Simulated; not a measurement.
# SrN7B6, r2SCAN: a self-consistent calculation at fixed positions

Program: an electronic-structure code (development build), plane waves with its own PAW datasets. The cell is a crystal's, with a point defect. It was generated, and needn't be a real material.

## Input

Lengths are in Å, energies in eV and positions fractional. Keys for the starting density, mixing and convergence are left out.

```yaml
crystal:
  lattice:
    - [-0.005921, -0.005391, 4.300149]
    - [3.527388, -4.149394, 2.15043]
    - [3.517379, 4.135881, -2.160116]
  atoms:
    - { symbol: Sr, position: [0.672114, 0.504293, 0.517075] }
    - { symbol: "N", position: [0.119022, 0.171526, 0.814192] }
    - { symbol: "N", position: [0.449791, 0.833742, 0.178559] }
    - { symbol: "N", position: [0.988015, 0.990098, 0.376134] }
    - { symbol: "N", position: [0.580432, 0.023507, 0.609675] }
    - { symbol: "N", position: [0.990882, 0.608512, 0.013533] }
    - { symbol: "N", position: [0.617759, 0.372741, 0.994113] }
    - { symbol: B, position: [0.761149, 0.875837, 0.120593] }
    - { symbol: B, position: [0.505975, 0.145522, 0.874892] }
    - { symbol: B, position: [0.275967, 0.058539, 0.35622] }
    - { symbol: B, position: [0.966899, 0.959533, 0.637741] }
    - { symbol: B, position: [0.308282, 0.650653, 0.968009] }
    - { symbol: B, position: [0.973026, 0.372811, 0.049556] }
    - { symbol: "N", position: [0.210767, 0.70725, 0.702615] }
kpoints:
  mp_grid: { grid: [5, 4, 4], shift: [0.0, 0.5, 0.0] }
magnetization:
  spin_polarized: false
scf:
  occupations: { method: fermi_dirac, width: 0.0631 }
  lower_state_search: "off"
hamiltonian:
  pseudopotentials: { kind: paw }
  xc: r2scan
basis:
  ecutwfc: 500
```

## Result

- Free energy: -7195.7876 eV per cell, -513.9848 eV per atom (its zero depends on the PAW datasets)
- Energy extrapolated to zero smearing: -7195.7421 eV per cell
- Valence electrons: 63
- k-points at the start of the run: 40
- Spin: not polarised

Electrons near each atom are the smooth valence density's integral over a sphere (radii in Å: Sr 1.40, N 1.02, B 1.15). The spheres may overlap, only waves up to 11 Å⁻¹ are summed, and the values aren't ionic charges.

| Atom | Electrons |
|---|---|
| Sr 1 | 8.11 |
| N 2 | 5.18 |
| N 3 | 5.25 |
| N 4 | 5.23 |
| N 5 | 5.21 |
| N 6 | 5.23 |
| N 7 | 5.33 |
| B 8 | 3.51 |
| B 9 | 3.90 |
| B 10 | 3.80 |
| B 11 | 4.30 |
| B 12 | 4.12 |
| B 13 | 3.93 |
| N 14 | 5.12 |

Long-wave Fourier components of the smooth valence density, as its integral over the cell times exp(-iG·r), in electrons:

| h k l | d, Å | Re | Im |
|---|---|---|---|
| 0 1 0 | 5.376 | 2.34 | 3.55 |
| 0 0 1 | 5.355 | 1.91 | 4.52 |
| 0 1 -1 | 4.140 | -10.6 | 0.76 |
| 1 1 -1 | 3.820 | -0.72 | 1.60 |
| 1 0 0 | 3.812 | -0.33 | 1.66 |
| 1 0 -1 | 3.675 | -1.67 | -4.39 |
| 1 1 0 | 3.666 | 5.03 | -4.46 |
| 0 1 1 | 3.522 | -2.61 | -2.85 |
| 1 2 -1 | 2.750 | 5.50 | -1.96 |
| 1 1 -2 | 2.748 | -1.42 | -2.38 |
| 1 -1 0 | 2.748 | -2.85 | -4.26 |
| 1 0 1 | 2.739 | 4.16 | -1.73 |
| 0 2 0 | 2.688 | 5.73 | -2.33 |
| 0 0 2 | 2.678 | 5.46 | -3.33 |

This state isn't known to be the ground state.
